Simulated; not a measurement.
# BF3, PBE: a self-consistent calculation at fixed positions

Program: an electronic-structure code (development build), plane waves with its own PAW datasets. The system is an isolated atom, molecule or cluster in a periodic box.

## Input

Lengths are in Å, energies in eV and positions fractional. Keys for the starting density, mixing and convergence are left out.

```yaml
crystal:
  lattice:
    - [10.026793, 0.0, 0.0]
    - [0.0, 10.465524, 0.0]
    - [0.0, 0.0, 10.585165]
  atoms:
    - { symbol: B, position: [0.499936172, 0.522933792, 0.488680609] }
    - { symbol: F, position: [0.422085886, 0.527921468, 0.600179331] }
    - { symbol: F, position: [0.484321404, 0.595608606, 0.399820669] }
    - { symbol: F, position: [0.577914114, 0.404391394, 0.467478651] }
kpoints:
  mp_grid: { grid: [1, 1, 1], shift: [0.0, 0.0, 0.0] }
magnetization:
  spin_polarized: false
scf:
  occupations: { method: gaussian, width: 0.1303 }
  lower_state_search: "off"
hamiltonian:
  pseudopotentials: { kind: paw }
  xc: pbe
basis:
  ecutwfc: 420
```

## Result

- Free energy: -2583.0153 eV per cell, -645.7538 eV per atom (its zero depends on the PAW datasets)
- Energy extrapolated to zero smearing: -2583.0153 eV per cell
- Valence electrons: 24
- k-points at the start of the run: 1
- Spin: not polarised

Electrons near each atom are the smooth valence density's integral over a sphere (radii in Å: B 1.15, F 0.96). The spheres may overlap, only waves up to 11 Å⁻¹ are summed, and the values aren't ionic charges.

| Atom | Electrons |
|---|---|
| B 1 | 5.66 |
| F 2 | 6.75 |
| F 3 | 6.91 |
| F 4 | 6.72 |

Long-wave Fourier components of the smooth valence density, as its integral over the cell times exp(-iG·r), in electrons:

| h k l | d, Å | Re | Im |
|---|---|---|---|
| 0 0 1 | 10.585 | -20.5 | -1.54 |
| 0 1 0 | 10.466 | -20.7 | 1.46 |
| 1 0 0 | 10.027 | -21.6 | -0.68 |
| 0 1 1 | 7.442 | 18.4 | 0.09 |
| 0 1 -1 | 7.442 | 16.8 | -1.15 |
| 1 0 1 | 7.279 | 20.6 | 1.78 |
| 1 0 -1 | 7.279 | 16.2 | -1.80 |
| 1 1 0 | 7.240 | 21.4 | -0.66 |
| 1 -1 0 | 7.240 | 15.8 | 2.77 |
| 1 1 1 | 5.976 | -21.3 | -0.73 |
| 1 1 -1 | 5.976 | -15.3 | 1.59 |
| 1 -1 1 | 5.976 | -14.4 | -1.88 |
| 1 -1 -1 | 5.976 | -12.2 | -0.57 |
| 0 0 2 | 5.293 | 11.8 | 2.82 |

This state isn't known to be the ground state.
